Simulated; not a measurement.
# In2Ge4Dy4, r2SCAN: a self-consistent calculation at fixed positions

Program: an electronic-structure code (development build), plane waves with its own PAW datasets. The cell is a known structure type with other elements put in, then strained and with its atoms displaced. It was generated, and needn't be a real material.

## Input

Lengths are in Å, energies in eV and positions fractional. Keys for the starting density, mixing and convergence are left out.

```yaml
crystal:
  lattice:
    - [7.374892, -0.000242, 0.016606]
    - [-0.000242, 7.381163, 0.004181]
    - [0.009584, 0.002413, 4.259966]
  atoms:
    - { symbol: In, position: [0.997196, 0.985587, 0.985199] }
    - { symbol: In, position: [0.478831, 0.517753, 0.011325] }
    - { symbol: Ge, position: [0.381595, 0.909266, 0.998603] }
    - { symbol: Ge, position: [0.11604, 0.372202, 0.996489] }
    - { symbol: Ge, position: [0.61934, 0.128281, 0.004288] }
    - { symbol: Ge, position: [0.866639, 0.61614, 0.992985] }
    - { symbol: Dy, position: [0.149035, 0.683735, 0.519386] }
    - { symbol: Dy, position: [0.318367, 0.15884, 0.522615] }
    - { symbol: Dy, position: [0.821961, 0.299162, 0.503761] }
    - { symbol: Dy, position: [0.669398, 0.818371, 0.487536] }
kpoints:
  mp_grid: { grid: [3, 3, 4], shift: [0.0, 0.5, 0.0] }
magnetization:
  spin_polarized: false
scf:
  occupations: { method: fermi_dirac }
  lower_state_search: standard
hamiltonian:
  pseudopotentials: { kind: paw }
  xc: r2scan
basis:
  ecutwfc: 500
```

## Result

- Free energy: -70896.5859 eV per cell, -7089.6586 eV per atom (its zero depends on the PAW datasets)
- Energy extrapolated to zero smearing: -70895.9746 eV per cell
- Valence electrons: 162
- k-points at the start of the run: 19
- Spin: not polarised

Electrons near each atom are the smooth valence density's integral over a sphere (radii in Å: In 1.40, Ge 1.40, Dy 1.40). The spheres may overlap, only waves up to 11 Å⁻¹ are summed, and the values aren't ionic charges.

| Atom | Electrons |
|---|---|
| In 1 | 11.47 |
| In 2 | 11.39 |
| Ge 3 | 13.20 |
| Ge 4 | 13.06 |
| Ge 5 | 13.17 |
| Ge 6 | 13.11 |
| Dy 7 | 17.84 |
| Dy 8 | 17.89 |
| Dy 9 | 17.86 |
| Dy 10 | 17.86 |

Long-wave Fourier components of the smooth valence density, as its integral over the cell times exp(-iG·r), in electrons:

| h k l | d, Å | Re | Im |
|---|---|---|---|
| 0 1 0 | 7.381 | 5.82 | -0.16 |
| 1 0 0 | 7.375 | 1.74 | 0.80 |
| 1 -1 0 | 5.217 | -17.8 | -2.87 |
| 1 1 0 | 5.217 | -19.2 | -1.15 |
| 0 0 1 | 4.260 | 3.56 | 4.00 |
| 1 0 1 | 3.696 | 1.56 | 1.83 |
| 0 1 1 | 3.691 | -1.45 | -0.55 |
| 0 2 0 | 3.691 | -14.3 | -5.84 |
| 0 1 -1 | 3.688 | -3.56 | -1.84 |
| 2 0 0 | 3.687 | -10.9 | -1.05 |
| 1 0 -1 | 3.682 | -6.31 | -4.15 |
| 1 1 1 | 3.306 | 2.68 | -0.18 |
| 1 -1 1 | 3.304 | 9.76 | -0.73 |
| 1 -2 0 | 3.300 | 1.65 | -10.7 |

This state isn't known to be the ground state.
